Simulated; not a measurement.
# Au2Br6Cs2, revPBE: a self-consistent calculation at fixed positions

Program: an electronic-structure code (development build), plane waves with its own PAW datasets. The cell is strained, with displaced atoms. It was generated, and needn't be a real material.

## Input

Lengths are in Å, energies in eV and positions fractional. Keys for the starting density, mixing and convergence are left out.

```yaml
crystal:
  lattice:
    - [0.010167, 7.707291, 0.040407]
    - [7.721425, 0.010167, 0.022724]
    - [3.849237, 3.829286, -5.57101]
  atoms:
    - { symbol: Au, position: [0.014688, 0.00748, 9.0e-06] }
    - { symbol: Au, position: [0.508041, 0.507769, 0.997189] }
    - { symbol: Br, position: [0.217055, 0.220934, 0.993256] }
    - { symbol: Br, position: [0.222377, 0.783833, 0.982237] }
    - { symbol: Br, position: [0.780934, 0.772689, 0.991949] }
    - { symbol: Br, position: [0.790879, 0.246182, 0.972937] }
    - { symbol: Br, position: [0.705127, 0.733896, 0.573977] }
    - { symbol: Br, position: [0.284789, 0.289882, 0.442832] }
    - { symbol: Cs, position: [0.747712, 0.236412, 0.514533] }
    - { symbol: Cs, position: [0.250034, 0.761753, 0.489604] }
kpoints:
  mp_grid: { grid: [3, 3, 3], shift: [0.0, 0.0, 0.5] }
magnetization:
  spin_polarized: false
scf:
  occupations: { method: fermi_dirac }
  lower_state_search: "off"
hamiltonian:
  pseudopotentials: { kind: paw }
  xc: revpbe
basis:
  ecutwfc: 420
```

## Result

- Free energy: -54408.1132 eV per cell, -5440.8113 eV per atom (its zero depends on the PAW datasets)
- Energy extrapolated to zero smearing: -54408.1110 eV per cell
- Valence electrons: 98
- k-points at the start of the run: 14
- Spin: not polarised

Electrons near each atom are the smooth valence density's integral over a sphere (radii in Å: Au 1.40, Br 1.40, Cs 1.40). The spheres may overlap, only waves up to 11 Å⁻¹ are summed, and the values aren't ionic charges.

| Atom | Electrons |
|---|---|
| Au 1 | 18.08 |
| Au 2 | 17.84 |
| Br 3 | 6.32 |
| Br 4 | 6.19 |
| Br 5 | 6.08 |
| Br 6 | 6.10 |
| Br 7 | 6.19 |
| Br 8 | 6.12 |
| Cs 9 | 6.69 |
| Cs 10 | 6.69 |

Long-wave Fourier components of the smooth valence density, as its integral over the cell times exp(-iG·r), in electrons:

| h k l | d, Å | Re | Im |
|---|---|---|---|
| 1 0 0 | 6.381 | 1.68 | -0.85 |
| 0 1 0 | 6.375 | 2.21 | 0.10 |
| 0 1 1 | 6.340 | 0.72 | 0.33 |
| 1 0 1 | 6.319 | 1.41 | -0.55 |
| 0 0 1 | 5.602 | 31.7 | 3.02 |
| 1 1 1 | 5.462 | 31.2 | -5.27 |
| 1 -1 0 | 5.448 | 31.3 | -0.31 |
| 1 1 0 | 3.934 | 29.7 | -4.23 |
| 1 -1 -1 | 3.912 | 30.3 | -1.75 |
| 1 -1 1 | 3.899 | 29.5 | -2.21 |
| 1 1 2 | 3.888 | 29.6 | -1.56 |
| 0 2 1 | 3.861 | 28.9 | -4.37 |
| 2 0 1 | 3.853 | 29.5 | -4.48 |
| 1 0 -1 | 3.375 | 7.87 | -0.27 |

This state isn't known to be the ground state.
